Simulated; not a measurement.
# Eu2O3, B3LYP: a self-consistent calculation at fixed positions

Program: an electronic-structure code (development build), plane waves with its own PAW datasets. The cell is a known structure type with other elements put in, at an estimated volume. It was generated, and needn't be a real material.

## Input

Lengths are in Å, energies in eV and positions fractional. Keys for the starting density, mixing and convergence are left out.

```yaml
crystal:
  lattice:
    - [3.954134, 0.0, 0.0]
    - [-1.977067, 3.424382, 0.0]
    - [0.0, 0.0, 6.175787]
  atoms:
    - { symbol: Eu, position: [0.3333, 0.6667, 0.25], spin: 7.0 }
    - { symbol: Eu, position: [0.6667, 0.3333, 0.75], spin: 7.0 }
    - { symbol: O, position: [0.25, 0.25, 0.0] }
    - { symbol: O, position: [0.75, 0.0, 0.0] }
    - { symbol: O, position: [0.0, 0.75, 0.0] }
kpoints:
  mp_grid: { grid: [5, 5, 3], shift: [0, 0, 0] }
magnetization:
  spin_polarized: true
scf:
  occupations: { method: fermi_dirac, width: 0.0239 }
hamiltonian:
  pseudopotentials: { kind: paw }
  xc: b3lyp
basis:
  ecutwfc: 420
```

## Result

- Free energy: -19262.4162 eV per cell, -3852.4832 eV per atom (its zero depends on the PAW datasets)
- Energy extrapolated to zero smearing: -19262.4159 eV per cell
- Valence electrons: 52
- k-points at the start of the run: 24
- Spin: collinear
- Total spin moment of the cell: about 12.1 μB

Electrons near each atom are the smooth valence density's integral over a sphere (radii in Å: Eu 1.40, O 0.95). The spheres may overlap, only waves up to 11 Å⁻¹ are summed, and the values aren't ionic charges. The spin moments are the program's own, from other spheres that don't overlap.

| Atom | Electrons | Spin moment, μB |
|---|---|---|
| Eu 1 | 15.17 | 6.42 |
| Eu 2 | 15.17 | 6.42 |
| O 3 | 5.72 | -0.70 |
| O 4 | 5.72 | -0.71 |
| O 5 | 5.72 | -0.71 |

Long-wave Fourier components of the smooth valence density, as its integral over the cell times exp(-iG·r), in electrons:

| h k l | d, Å | Re | Im |
|---|---|---|---|
| 0 0 1 | 6.176 | 17.0 | 0.00 |
| 0 1 0 | 3.424 | -6.21 | 0.00 |
| 1 0 0 | 3.424 | -6.21 | 0.00 |
| 1 -1 0 | 3.424 | -6.22 | 0.00 |
| 0 0 2 | 3.088 | -6.40 | 0.00 |
| 0 1 1 | 2.995 | 21.3 | 0.00 |
| 0 1 -1 | 2.995 | -12.7 | 0.00 |
| 1 0 1 | 2.995 | -12.7 | 0.00 |
| 1 0 -1 | 2.995 | 21.3 | 0.00 |
| 1 -1 1 | 2.995 | 21.3 | 0.00 |
| 1 -1 -1 | 2.995 | -12.7 | 0.00 |
| 0 1 2 | 2.293 | 10.6 | 0.00 |
| 0 1 -2 | 2.293 | 11.0 | 0.00 |
| 1 0 2 | 2.293 | 11.0 | 0.00 |

This state isn't known to be the ground state.
